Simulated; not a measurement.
# Cu4S8, r2SCAN: a self-consistent calculation at fixed positions

Program: an electronic-structure code (development build), plane waves with its own PAW datasets. The cell is a known structure type with other elements put in, at an estimated volume. It was generated, and needn't be a real material.

## Input

Lengths are in Å, energies in eV and positions fractional. Keys for the starting density, mixing and convergence are left out.

```yaml
crystal:
  lattice:
    - [4.81251369, 5.93194036, 0.0]
    - [4.81251369, -5.93194036, 0.0]
    - [0.0, 0.0, 3.5862094]
  atoms:
    - { symbol: Cu, position: [0.0, 0.0, 0.0] }
    - { symbol: Cu, position: [0.5, 0.5, 0.0] }
    - { symbol: Cu, position: [0.0, 0.5, 0.5] }
    - { symbol: Cu, position: [0.5, 0.0, 0.5] }
    - { symbol: S, position: [0.2158, 0.6007, 0.0] }
    - { symbol: S, position: [0.7158, 0.1007, 0.0] }
    - { symbol: S, position: [0.2842, 0.8993, 0.0] }
    - { symbol: S, position: [0.7842, 0.3993, 0.0] }
    - { symbol: S, position: [0.1007, 0.2158, 0.5] }
    - { symbol: S, position: [0.6007, 0.7158, 0.5] }
    - { symbol: S, position: [0.3993, 0.2842, 0.5] }
    - { symbol: S, position: [0.8993, 0.7842, 0.5] }
kpoints:
  mp_grid: { grid: [3, 3, 5], shift: [0.5, 0.5, 0.0] }
magnetization:
  spin_polarized: false
scf:
  occupations: { method: fermi_dirac }
hamiltonian:
  pseudopotentials: { kind: paw }
  xc: r2scan
basis:
  ecutwfc: 500
```

## Result

- Free energy: -33772.8913 eV per cell, -2814.4076 eV per atom (its zero depends on the PAW datasets)
- Energy extrapolated to zero smearing: -33772.7896 eV per cell
- Valence electrons: 124
- k-points at the start of the run: 12
- Spin: not polarised

Electrons near each atom are the smooth valence density's integral over a sphere (radii in Å: Cu 1.40, S 1.32). The spheres may overlap, only waves up to 11 Å⁻¹ are summed, and the values aren't ionic charges.

| Atom | Electrons |
|---|---|
| Cu 1 | 18.60 |
| Cu 2 | 18.60 |
| Cu 3 | 18.60 |
| Cu 4 | 18.60 |
| S 5 | 5.30 |
| S 6 | 5.30 |
| S 7 | 5.30 |
| S 8 | 5.30 |
| S 9 | 5.30 |
| S 10 | 5.30 |
| S 11 | 5.30 |
| S 12 | 5.30 |

Long-wave Fourier components of the smooth valence density, as the integral over the cell of the density times exp(-iG·r), in electrons:

| h k l | d, Å | Re | Im |
|---|---|---|---|
| 0 2 0 | 3.737 | 54.9 | 0.00 |
| 2 0 0 | 3.737 | 54.9 | 0.00 |
| 1 -1 1 | 3.069 | 43.0 | 0.00 |
| 1 -1 -1 | 3.069 | 43.0 | 0.00 |
| 2 -2 0 | 2.966 | 60.4 | 0.00 |
| 1 1 1 | 2.876 | 64.6 | 0.00 |
| 1 1 -1 | 2.876 | 64.6 | 0.00 |
| 0 2 1 | 2.588 | 8.91 | 0.00 |
| 0 2 -1 | 2.588 | 8.91 | 0.00 |
| 2 0 1 | 2.588 | -8.91 | 0.00 |
| 2 0 -1 | 2.588 | -8.91 | 0.00 |
| 1 -3 0 | 2.525 | -13.2 | 0.00 |
| 3 -1 0 | 2.525 | 13.2 | 0.00 |
| 2 2 0 | 2.406 | 42.9 | 0.00 |

This state isn't known to be the ground state.
